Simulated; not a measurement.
# S4CrICd, r2SCAN: a self-consistent calculation at fixed positions

Program: an electronic-structure code (development build), plane waves with its own PAW datasets. The cell is a known structure type with other elements put in, at an estimated volume. It was generated, and needn't be a real material.

## Input

Lengths are in Å, energies in eV and positions fractional. Keys for the starting density, mixing and convergence are left out.

```yaml
crystal:
  lattice:
    - [4.06326312, 0.0, 0.0]
    - [-2.03163156, 3.51888933, 0.0]
    - [0.0, 0.0, 13.20690147]
  atoms:
    - { symbol: S, position: [0.0, 0.0, 0.342] }
    - { symbol: S, position: [0.3333, 0.6667, 0.102] }
    - { symbol: Cr, position: [0.3333, 0.6667, 0.286] }
    - { symbol: I, position: [0.3333, 0.6667, 0.804] }
    - { symbol: Cd, position: [0.0, 0.0, 0.537] }
    - { symbol: S, position: [0.6667, 0.3333, 0.923] }
    - { symbol: S, position: [0.3333, 0.6667, 0.611] }
kpoints:
  mp_grid: { grid: [5, 5, 2], shift: [0.0, 0.0, 0.0] }
magnetization:
  spin_polarized: true
scf:
  occupations: { method: gaussian, width: 0.0128 }
hamiltonian:
  pseudopotentials: { kind: paw }
  xc: r2scan
basis:
  ecutwfc: 500
```

## Result

- Free energy: -22800.7091 eV per cell, -3257.2442 eV per atom (its zero depends on the PAW datasets)
- Energy extrapolated to zero smearing: -22800.7089 eV per cell
- Valence electrons: 75
- k-points at the start of the run: 18
- Spin: collinear
- Total spin moment of the cell: about 0.9 μB

Electrons near each atom are the smooth valence density's integral over a sphere (radii in Å: S 1.32, Cr 1.40, I 1.40, Cd 1.40). The spheres may overlap, only waves up to 11 Å⁻¹ are summed, and the values aren't ionic charges. The spin moments are the program's own, from other spheres that don't overlap.

| Atom | Electrons | Spin moment, μB |
|---|---|---|
| S 1 | 5.39 | -0.11 |
| S 2 | 4.94 | -0.80 |
| Cr 3 | 12.99 | 3.29 |
| I 4 | 14.97 | -0.23 |
| Cd 5 | 18.73 | 0.00 |
| S 6 | 4.97 | -1.04 |
| S 7 | 5.38 | 0.02 |

Long-wave Fourier components of the smooth valence density, as its integral over the cell times exp(-iG·r), in electrons:

| h k l | d, Å | Re | Im |
|---|---|---|---|
| 0 0 1 | 13.207 | -14.3 | 4.80 |
| 0 0 2 | 6.604 | -3.60 | 5.59 |
| 0 0 3 | 4.402 | -11.3 | 15.4 |
| 0 1 0 | 3.519 | 2.51 | 21.5 |
| 1 0 0 | 3.519 | 2.51 | -21.5 |
| 1 -1 0 | 3.519 | 2.49 | 21.5 |
| 0 1 1 | 3.400 | -17.4 | -1.57 |
| 0 1 -1 | 3.400 | -18.5 | -0.67 |
| 1 0 1 | 3.400 | -18.5 | 0.67 |
| 1 0 -1 | 3.400 | -17.4 | 1.57 |
| 1 -1 1 | 3.400 | -17.4 | -1.57 |
| 1 -1 -1 | 3.400 | -18.5 | -0.67 |
| 0 0 4 | 3.302 | 8.41 | -32.1 |
| 0 1 2 | 3.106 | 15.5 | -22.0 |

This state isn't known to be the ground state.
